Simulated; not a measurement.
# Mo2I6, PBE: a self-consistent calculation at fixed positions

Program: an electronic-structure code (development build), plane waves with its own PAW datasets. The cell is a known structure type with other elements put in, then strained and with its atoms displaced. It was generated, and needn't be a real material.

## Input

Lengths are in Å, energies in eV and positions fractional. Keys for the starting density, mixing and convergence are left out.

```yaml
crystal:
  lattice:
    - [3.56846, 6.168366, 0.008429]
    - [-3.573782, 6.171438, 0.01648]
    - [-0.005725, -4.099874, 6.615879]
  atoms:
    - { symbol: Mo, position: [0.232265, 0.153865, 0.528959], spin: 2, spin_axis: [-0.00074, -0.52676, 0.85002] }
    - { symbol: Mo, position: [0.815096, 0.823668, 0.469777], spin: -2, spin_axis: [-0.00074, -0.52676, 0.85002] }
    - { symbol: I, position: [0.430522, 0.073264, 0.24207] }
    - { symbol: I, position: [0.748366, 0.439734, 0.274495] }
    - { symbol: I, position: [0.09841, 0.722229, 0.232171] }
    - { symbol: I, position: [0.587844, 0.958765, 0.769479] }
    - { symbol: I, position: [0.268543, 0.615382, 0.785689] }
    - { symbol: I, position: [0.917926, 0.265688, 0.770808] }
kpoints:
  mp_grid: { grid: [3, 3, 3], shift: [0.0, 0.5, 0.5] }
magnetization:
  noncollinear: true
  spin_orbit: false
scf:
  occupations: { method: fermi_dirac, width: 0.0489 }
hamiltonian:
  pseudopotentials: { kind: paw }
  xc: pbe
basis:
  ecutwfc: 420
```

## Result

- Free energy: -54989.1314 eV per cell, -6873.6414 eV per atom (its zero depends on the PAW datasets)
- Energy extrapolated to zero smearing: -54989.1314 eV per cell
- Valence electrons: 130
- k-points at the start of the run: 14
- Spin: spinor wavefunctions
- Total spin moment of the cell: about (0.0, 0.0, 0.0) μB

Electrons near each atom are the smooth valence density's integral over a sphere (radii in Å: Mo 1.40, I 1.40). The spheres may overlap, only waves up to 11 Å⁻¹ are summed, and the values aren't ionic charges. The spin moments are the program's own, under a smooth weight round each atom that overlaps its neighbours', so an atom can show some of a neighbour's spin and they needn't add up to the total.

| Atom | Electrons | Spin moment (x, y, z), μB |
|---|---|---|
| Mo 1 | 12.24 | 0.00, -0.97, 1.56 |
| Mo 2 | 12.28 | 0.00, 0.95, -1.53 |
| I 3 | 15.10 | 0.00, 0.01, -0.01 |
| I 4 | 15.12 | 0.00, 0.03, -0.05 |
| I 5 | 15.03 | 0.00, 0.01, -0.01 |
| I 6 | 15.15 | 0.00, -0.04, 0.06 |
| I 7 | 15.02 | 0.00, 0.00, 0.00 |
| I 8 | 15.03 | 0.00, 0.01, -0.01 |

Long-wave Fourier components of the smooth valence density, as its integral over the cell times exp(-iG·r), in electrons:

| h k l | d, Å | Re | Im |
|---|---|---|---|
| 0 0 1 | 6.624 | -16.5 | -0.36 |
| 0 1 0 | 5.911 | 10.4 | 2.25 |
| 1 0 0 | 5.901 | 3.07 | -0.56 |
| 1 1 -1 | 5.886 | 13.8 | -2.09 |
| 1 1 0 | 5.251 | -15.4 | 1.79 |
| 1 0 -1 | 5.247 | -8.28 | -3.34 |
| 0 1 -1 | 5.241 | -16.8 | -2.85 |
| 0 1 1 | 3.881 | -1.88 | 5.82 |
| 1 0 1 | 3.872 | -1.36 | -3.76 |
| 1 1 -2 | 3.862 | -10.7 | -3.38 |
| 1 -1 0 | 3.571 | -23.9 | -4.39 |
| 1 2 -1 | 3.566 | -7.95 | 3.09 |
| 2 1 -1 | 3.563 | -19.1 | 0.08 |
| 1 1 1 | 3.347 | 14.1 | 6.53 |

This state isn't known to be the ground state.
